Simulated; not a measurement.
# NTlLi, PBEsol: a self-consistent calculation at fixed positions

Program: an electronic-structure code (development build), plane waves with its own PAW datasets. The cell is a known structure type with other elements put in, then strained and with its atoms displaced. It was generated, and needn't be a real material.

## Input

Lengths are in Å, energies in eV and positions fractional. Keys for the starting density, mixing and convergence are left out.

```yaml
crystal:
  lattice:
    - [0.021812, 2.836853, 2.719502]
    - [2.799153, 0.073251, 2.668062]
    - [2.89946, 2.88572, -0.027056]
  atoms:
    - { symbol: "N", position: [0.984979, 0.019684, 0.001011] }
    - { symbol: Tl, position: [0.757764, 0.68335, 0.783125] }
    - { symbol: Li, position: [0.273091, 0.235819, 0.185453] }
kpoints:
  mp_grid: { grid: [6, 6, 6], shift: [0.5, 0.0, 0.0] }
magnetization:
  spin_polarized: false
scf:
  occupations: { method: fermi_dirac }
  lower_state_search: "off"
hamiltonian:
  pseudopotentials: { kind: paw }
  xc: pbesol
basis:
  ecutwfc: 420
```

## Result

- Free energy: -11875.6736 eV per cell, -3958.5579 eV per atom (its zero depends on the PAW datasets)
- Energy extrapolated to zero smearing: -11875.6549 eV per cell
- Valence electrons: 21
- k-points at the start of the run: 108
- Spin: not polarised

Electrons near each atom are the smooth valence density's integral over a sphere (radii in Å: N 1.02, Tl 1.40, Li 1.40). The spheres may overlap, only waves up to 11 Å⁻¹ are summed, and the values aren't ionic charges.

| Atom | Electrons |
|---|---|
| N 1 | 4.65 |
| Tl 2 | 11.48 |
| Li 3 | 2.99 |

Long-wave Fourier components of the smooth valence density, as its integral over the cell times exp(-iG·r), in electrons:

| h k l | d, Å | Re | Im |
|---|---|---|---|
| 0 0 1 | 3.285 | 6.00 | 5.59 |
| 1 1 1 | 3.242 | 4.15 | -5.70 |
| 1 0 0 | 3.214 | 3.66 | 5.85 |
| 0 1 0 | 3.134 | 0.81 | 4.29 |
| 0 1 1 | 2.836 | -4.69 | -2.61 |
| 1 0 1 | 2.823 | -4.74 | 1.43 |
| 1 1 0 | 2.706 | -4.37 | -2.17 |
| 1 1 2 | 2.045 | 7.11 | 0.76 |
| 1 0 -1 | 1.986 | 6.90 | 0.02 |
| 2 1 1 | 1.963 | 6.95 | 0.82 |
| 1 -1 0 | 1.958 | 6.55 | -1.59 |
| 0 1 -1 | 1.944 | 6.16 | 1.45 |
| 1 2 1 | 1.930 | 6.09 | 2.28 |
| 0 1 2 | 1.735 | 0.34 | -2.19 |

This state isn't known to be the ground state.
